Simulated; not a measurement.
# SBa, PBE: a self-consistent calculation at fixed positions

Program: an electronic-structure code (development build), plane waves with its own PAW datasets. The system is an isolated atom, molecule or cluster in a periodic box.

## Input

Lengths are in Å, energies in eV and positions fractional. Keys for the starting density, mixing and convergence are left out.

```yaml
crystal:
  lattice:
    - [9.681653, 0.0, 0.0]
    - [0.0, 12.149221, 0.0]
    - [0.0, 0.0, 9.262867]
  atoms:
    - { symbol: S, position: [0.88659, 0.837577, 0.070964] }
    - { symbol: Ba, position: [0.999867, 0.099269, 0.900761] }
kpoints:
  mp_grid: { grid: [1, 1, 1], shift: [0.0, 0.0, 0.0] }
magnetization:
  spin_polarized: false
scf:
  occupations: { method: fermi_dirac }
  lower_state_search: "off"
hamiltonian:
  pseudopotentials: { kind: paw }
  xc: pbe
basis:
  ecutwfc: 420
```

## Result

- Free energy: -6849.0013 eV per cell, -3424.5007 eV per atom (its zero depends on the PAW datasets)
- Energy extrapolated to zero smearing: -6848.8673 eV per cell
- Valence electrons: 16
- k-points at the start of the run: 1
- Spin: not polarised

Electrons near each atom are the smooth valence density's integral over a sphere (radii in Å: S 1.32, Ba 1.40). The spheres may overlap, only waves up to 11 Å⁻¹ are summed, and the values aren't ionic charges.

| Atom | Electrons |
|---|---|
| S 1 | 4.91 |
| Ba 2 | 7.24 |

Long-wave Fourier components of the smooth valence density, as its integral over the cell times exp(-iG·r), in electrons:

| h k l | d, Å | Re | Im |
|---|---|---|---|
| 0 1 0 | 12.149 | 10.3 | 0.35 |
| 1 0 0 | 9.682 | 12.9 | 3.97 |
| 0 0 1 | 9.263 | 12.1 | 2.17 |
| 1 1 0 | 7.572 | 5.37 | 1.22 |
| 1 -1 0 | 7.572 | 11.7 | 2.82 |
| 0 1 1 | 7.366 | 12.4 | 3.04 |
| 0 1 -1 | 7.366 | 3.10 | -1.49 |
| 1 0 1 | 6.693 | 11.2 | 5.73 |
| 1 0 -1 | 6.693 | 8.19 | 0.73 |
| 0 2 0 | 6.075 | -0.06 | -1.87 |
| 1 1 1 | 5.862 | 8.38 | 4.91 |
| 1 1 -1 | 5.862 | -0.67 | -2.11 |
| 1 -1 1 | 5.862 | 5.97 | 3.06 |
| 1 -1 -1 | 5.862 | 12.0 | 0.72 |

This state isn't known to be the ground state.
